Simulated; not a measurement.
# YbH2, a composed functional: a self-consistent calculation at fixed positions

Program: an electronic-structure code (development build), plane waves with its own PAW datasets. The cell is a known structure type with other elements put in, at an estimated volume. It was generated, and needn't be a real material.

## Input

Lengths are in Å, energies in eV and positions fractional. Keys for the starting density, mixing and convergence are left out.

```yaml
crystal:
  lattice:
    - [0.0, 2.559578, 2.559578]
    - [2.559578, 0.0, 2.559578]
    - [2.559578, 2.559578, 0.0]
  atoms:
    - { symbol: Yb, position: [0.0, 0.0, 0.0], spin: 1.0 }
    - { symbol: H, position: [0.25, 0.25, 0.25], spin: 0.0 }
    - { symbol: H, position: [0.75, 0.75, 0.75], spin: 0.0 }
kpoints:
  mp_grid: { grid: [4, 4, 4], shift: [0, 0, 0] }
magnetization:
  spin_polarized: true
scf:
  occupations: { method: fermi_dirac, width: 0.0125 }
  lower_state_search: full
hamiltonian:
  pseudopotentials: { kind: paw }
  xc:
    exchange: hjs_pbesol
    correlation: pbesol
    exx: { coeff: 0.217, omega: 0.154 }
basis:
  ecutwfc: 420
```

## Result

The hybrid ran on the mesh above. Its free energy and density were then corrected to a 6×6×6 mesh, by adding the change that a PBEsol run showed between the two meshes.

- Free energy: -13735.4462 eV per cell, -4578.4821 eV per atom (its zero depends on the PAW datasets)
- Valence electrons: 26
- Spin: collinear
- Total spin moment of the cell: about -0.1 μB

Electrons near each atom are the smooth valence density's integral over a sphere (radii in Å: Yb 1.40, H 0.66). The spheres may overlap, only waves up to 11 Å⁻¹ are summed, and the values aren't ionic charges. The spin moments are the program's own, from other spheres that don't overlap.

| Atom | Electrons | Spin moment, μB |
|---|---|---|
| Yb 1 | 22.21 | 0.06 |
| H 2 | 0.70 | 0.00 |
| H 3 | 0.70 | 0.00 |

Long-wave Fourier components of the smooth valence density, as its integral over the cell times exp(-iG·r), in electrons:

| h k l | d, Å | Re | Im |
|---|---|---|---|
| 0 0 1 | 2.955 | 16.4 | 0.00 |
| 0 1 0 | 2.955 | 16.4 | 0.00 |
| 1 0 0 | 2.955 | 16.4 | 0.00 |
| 1 1 1 | 2.955 | 16.4 | 0.00 |
| 0 1 1 | 2.560 | 13.5 | 0.00 |
| 1 0 1 | 2.560 | 13.5 | 0.00 |
| 1 1 0 | 2.560 | 13.5 | 0.00 |
| 1 2 1 | 1.810 | 11.5 | 0.00 |
| 2 1 1 | 1.810 | 11.5 | 0.00 |
| 0 1 -1 | 1.810 | 11.5 | 0.00 |
| 1 0 -1 | 1.810 | 11.5 | 0.00 |
| 1 1 2 | 1.810 | 11.5 | 0.00 |
| 1 -1 0 | 1.810 | 11.5 | 0.00 |
| 0 1 2 | 1.544 | 8.41 | 0.00 |

This state isn't known to be the ground state.
